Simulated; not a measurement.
# Lu3Hg, PBE: a self-consistent calculation at fixed positions

Program: an electronic-structure code (development build), plane waves with its own PAW datasets. The cell is a known structure type with other elements put in, then strained and with its atoms displaced. It was generated, and needn't be a real material.

## Input

Lengths are in Å, energies in eV and positions fractional. Keys for the starting density, mixing and convergence are left out.

```yaml
crystal:
  lattice:
    - [0.010226, 3.808508, 3.944025]
    - [3.803329, 0.060081, 3.89417]
    - [3.864983, 3.820308, -0.001574]
  atoms:
    - { symbol: Lu, position: [0.181359, 0.280441, 0.33926] }
    - { symbol: Lu, position: [0.810478, 0.694946, 0.729864] }
    - { symbol: Hg, position: [0.006288, 0.97197, 0.053366] }
    - { symbol: Lu, position: [0.457377, 0.505041, 0.522261] }
kpoints:
  mp_grid: { grid: [4, 4, 4], shift: [0.0, 0.5, 0.5] }
magnetization:
  spin_polarized: false
scf:
  occupations: { method: fermi_dirac }
  lower_state_search: "off"
hamiltonian:
  pseudopotentials: { kind: paw }
  xc: pbe
basis:
  ecutwfc: 420
```

## Result

- Free energy: -58010.1464 eV per cell, -14502.5366 eV per atom (its zero depends on the PAW datasets)
- Energy extrapolated to zero smearing: -58010.0662 eV per cell
- Valence electrons: 95
- k-points at the start of the run: 32
- Spin: not polarised

Electrons near each atom are the smooth valence density's integral over a sphere (radii in Å: Lu 1.40, Hg 1.40). The spheres may overlap, only waves up to 11 Å⁻¹ are summed, and the values aren't ionic charges.

| Atom | Electrons |
|---|---|
| Lu 1 | 22.87 |
| Lu 2 | 22.88 |
| Hg 3 | 18.59 |
| Lu 4 | 22.92 |

Long-wave Fourier components of the smooth valence density, as its integral over the cell times exp(-iG·r), in electrons:

| h k l | d, Å | Re | Im |
|---|---|---|---|
| 0 0 1 | 4.467 | -18.8 | 0.61 |
| 1 1 1 | 4.465 | 3.69 | -6.12 |
| 1 0 0 | 4.447 | 12.5 | -5.66 |
| 0 1 0 | 4.372 | -15.6 | 2.60 |
| 1 1 0 | 3.919 | -4.65 | 2.68 |
| 0 1 1 | 3.828 | 2.44 | -1.27 |
| 1 0 1 | 3.784 | -4.92 | 4.41 |
| 1 0 -1 | 2.757 | 49.0 | 15.6 |
| 2 1 1 | 2.740 | 57.7 | 0.21 |
| 1 2 1 | 2.720 | 56.1 | -0.24 |
| 1 1 2 | 2.717 | 51.9 | -15.4 |
| 0 1 -1 | 2.705 | 56.6 | 16.6 |
| 1 -1 0 | 2.666 | 50.9 | 1.05 |
| 2 1 0 | 2.364 | -18.0 | -7.94 |

This state isn't known to be the ground state.
